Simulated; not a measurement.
# MoS2, r2SCAN: a self-consistent calculation at fixed positions

Program: an electronic-structure code (development build), plane waves with its own PAW datasets. The cell matches entry 9009148 of the Crystallography Open Database, at 0.990 times its volume per atom.

## Input

Lengths are in Å, energies in eV and positions fractional. Keys for the starting density, mixing and convergence are left out.

```yaml
crystal:
  lattice:
    - [1.57453337, 0.90905385, 6.12872165]
    - [-1.57453337, 0.90905385, 6.12872165]
    - [0.0, -1.81811767, 6.12872165]
  atoms:
    - { symbol: Mo, position: [0.0, 0.0, 0.0] }
    - { symbol: S, position: [0.25, 0.25, 0.25] }
    - { symbol: S, position: [0.417, 0.417, 0.417] }
kpoints:
  mp_grid: { grid: [7, 7, 7], shift: [0.0, 0.0, 0.0] }
magnetization:
  spin_polarized: false
scf:
  occupations: { method: fermi_dirac, width: 0.0368 }
  lower_state_search: "off"
hamiltonian:
  pseudopotentials: { kind: paw }
  xc: r2scan
basis:
  ecutwfc: 500
```

## Result

- Free energy: -6782.1152 eV per cell, -2260.7051 eV per atom (its zero depends on the PAW datasets)
- Energy extrapolated to zero smearing: -6782.1152 eV per cell
- Valence electrons: 26
- k-points at the start of the run: 44
- Spin: not polarised

Electrons near each atom are the smooth valence density's integral over a sphere (radii in Å: Mo 1.40, S 1.32). The spheres may overlap, only waves up to 11 Å⁻¹ are summed, and the values aren't ionic charges.

| Atom | Electrons |
|---|---|
| Mo 1 | 13.03 |
| S 2 | 5.55 |
| S 3 | 5.55 |

Long-wave Fourier components of the smooth valence density, as its integral over the cell times exp(-iG·r), in electrons:

| h k l | d, Å | Re | Im |
|---|---|---|---|
| 1 1 1 | 6.129 | 11.8 | 0.00 |
| 2 2 2 | 3.064 | 2.51 | 0.03 |
| 0 0 1 | 2.698 | 4.98 | -3.23 |
| 0 1 0 | 2.698 | 4.98 | -3.23 |
| 1 0 0 | 2.698 | 4.98 | -3.23 |
| 0 1 1 | 2.615 | 5.56 | 1.74 |
| 1 0 1 | 2.615 | 5.56 | 1.74 |
| 1 1 0 | 2.615 | 5.56 | 1.74 |
| 1 2 1 | 2.345 | 6.35 | 1.29 |
| 2 1 1 | 2.345 | 6.35 | 1.29 |
| 1 1 2 | 2.345 | 6.35 | 1.29 |
| 2 2 1 | 2.191 | 6.03 | -1.78 |
| 1 2 2 | 2.191 | 6.03 | -1.78 |
| 2 1 2 | 2.191 | 6.03 | -1.78 |

This state isn't known to be the ground state.
